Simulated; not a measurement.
# Ni2Zn6, PBE: a self-consistent calculation at fixed positions

Program: an electronic-structure code (development build), plane waves with its own PAW datasets. The cell is a known structure type with other elements put in, then strained and with its atoms displaced. It was generated, and needn't be a real material.

## Input

Lengths are in Å, energies in eV and positions fractional. Keys for the starting density, mixing and convergence are left out.

```yaml
crystal:
  lattice:
    - [-0.006407, 3.802216, -0.020276]
    - [3.791268, -0.006407, 0.001249]
    - [1.889854, 1.939735, -7.755356]
  atoms:
    - { symbol: Ni, position: [0.102224, 0.176984, 0.779938] }
    - { symbol: Ni, position: [0.859079, 0.869122, 0.199132] }
    - { symbol: Zn, position: [0.431009, 0.003942, 0.018347] }
    - { symbol: Zn, position: [0.011899, 0.520989, 0.996395] }
    - { symbol: Zn, position: [0.76983, 0.246639, 0.511075] }
    - { symbol: Zn, position: [0.183524, 0.771617, 0.479009] }
    - { symbol: Zn, position: [0.619447, 0.614456, 0.740014] }
    - { symbol: Zn, position: [0.390927, 0.378928, 0.263913] }
kpoints:
  mp_grid: { grid: [5, 5, 3], shift: [0.0, 0.5, 0.5] }
magnetization:
  spin_polarized: false
scf:
  occupations: { method: fermi_dirac }
  lower_state_search: "off"
hamiltonian:
  pseudopotentials: { kind: paw }
  xc: pbe
basis:
  ecutwfc: 420
```

## Result

- Free energy: -31593.7635 eV per cell, -3949.2204 eV per atom (its zero depends on the PAW datasets)
- Energy extrapolated to zero smearing: -31593.7128 eV per cell
- Valence electrons: 108
- k-points at the start of the run: 38
- Spin: not polarised

Electrons near each atom are the smooth valence density's integral over a sphere (radii in Å: Ni 1.38, Zn 1.40). The spheres may overlap, only waves up to 11 Å⁻¹ are summed, and the values aren't ionic charges.

| Atom | Electrons |
|---|---|
| Ni 1 | 17.54 |
| Ni 2 | 17.71 |
| Zn 3 | 11.58 |
| Zn 4 | 11.57 |
| Zn 5 | 11.37 |
| Zn 6 | 11.38 |
| Zn 7 | 11.38 |
| Zn 8 | 11.45 |

Long-wave Fourier components of the smooth valence density, as its integral over the cell times exp(-iG·r), in electrons:

| h k l | d, Å | Re | Im |
|---|---|---|---|
| 0 0 1 | 7.745 | 6.99 | -1.15 |
| 0 0 2 | 3.873 | -7.60 | -3.60 |
| 1 0 1 | 3.702 | 7.49 | 0.60 |
| 1 0 0 | 3.683 | 13.1 | -0.83 |
| 0 1 0 | 3.683 | 4.43 | -1.81 |
| 0 1 1 | 3.682 | 16.7 | -2.61 |
| 1 0 2 | 3.077 | 14.4 | -3.24 |
| 0 1 -1 | 3.057 | -8.20 | 6.56 |
| 0 1 2 | 3.055 | 9.31 | -1.45 |
| 1 0 -1 | 3.046 | -2.94 | -6.61 |
| 1 -1 0 | 2.689 | 10.6 | -1.17 |
| 1 1 1 | 2.680 | 8.66 | -2.03 |
| 0 0 3 | 2.582 | -13.3 | -7.04 |
| 1 -1 1 | 2.547 | -1.76 | 0.51 |

This state isn't known to be the ground state.
